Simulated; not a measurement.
# Tl4I3Be, a composed functional: a self-consistent calculation at fixed positions

Program: an electronic-structure code (development build), plane waves with its own PAW datasets. The cell is a crystal's, with a point defect. It was generated, and needn't be a real material.

## Input

Lengths are in Å, energies in eV and positions fractional. Keys for the starting density, mixing and convergence are left out.

```yaml
crystal:
  lattice:
    - [4.279464, -0.023354, 4.961348]
    - [2.210758, -6.027975, -0.033246]
    - [4.376346, -0.043043, -5.045886]
  atoms:
    - { symbol: Tl, position: [0.302505, 0.216542, 0.096471] }
    - { symbol: Tl, position: [0.823992, 0.242761, 0.552708] }
    - { symbol: Tl, position: [0.172468, 0.769633, 0.41039] }
    - { symbol: Tl, position: [0.64092, 0.824037, 0.927084] }
    - { symbol: I, position: [0.167585, 0.776352, 0.913403] }
    - { symbol: Be, position: [0.746881, 0.740158, 0.502684] }
    - { symbol: I, position: [0.327961, 0.262501, 0.595153] }
    - { symbol: I, position: [0.870801, 0.271717, 0.077084] }
kpoints:
  mp_grid: { grid: [2, 2, 2], shift: [0, 0, 0] }
magnetization:
  spin_polarized: false
scf:
  occupations: { method: fermi_dirac }
hamiltonian:
  pseudopotentials: { kind: paw }
  xc:
    exchange: pbe
    correlation: pbe
    exx: [{ coeff: 0.266, omega: 0.555 }, { coeff: 0.081 }]
basis:
  ecutwfc: 420
```

## Result

The hybrid ran on the mesh above. Its free energy and density were then corrected to a 3×3×3 mesh, by adding the change that a PBE run showed between the two meshes.

- Free energy: -68432.0161 eV per cell, -8554.0020 eV per atom (its zero depends on the PAW datasets)
- Valence electrons: 105
- k-points at the start of the run: 8
- Spin: not polarised

Electrons near each atom are the smooth valence density's integral over a sphere (radii in Å: Tl 1.40, I 1.40, Be 1.31). The spheres may overlap, only waves up to 11 Å⁻¹ are summed, and the values aren't ionic charges.

| Atom | Electrons |
|---|---|
| Tl 1 | 11.27 |
| Tl 2 | 11.20 |
| Tl 3 | 11.21 |
| Tl 4 | 11.20 |
| I 5 | 15.12 |
| Be 6 | 1.14 |
| I 7 | 15.14 |
| I 8 | 15.17 |

Long-wave Fourier components of the smooth valence density, as its integral over the cell times exp(-iG·r), in electrons:

| h k l | d, Å | Re | Im |
|---|---|---|---|
| 0 0 1 | 6.350 | 11.4 | 5.50 |
| 1 0 0 | 6.246 | 10.1 | -15.5 |
| 0 1 0 | 6.011 | 8.13 | -14.3 |
| 0 1 1 | 5.135 | -1.15 | 12.6 |
| 1 1 0 | 5.063 | 7.60 | -0.16 |
| 1 0 -1 | 5.003 | 1.81 | 12.2 |
| 1 1 1 | 4.091 | -9.57 | -14.7 |
| 1 0 1 | 4.051 | 4.45 | -0.54 |
| 0 1 -1 | 3.862 | 10.6 | 8.27 |
| 1 -1 -1 | 3.852 | -4.56 | 2.66 |
| 1 -1 0 | 3.846 | -11.1 | -2.83 |
| 1 1 -1 | 3.838 | 3.05 | -6.25 |
| 0 1 2 | 3.198 | -48.2 | -0.38 |
| 0 0 2 | 3.175 | 31.3 | -8.28 |

This state isn't known to be the ground state.
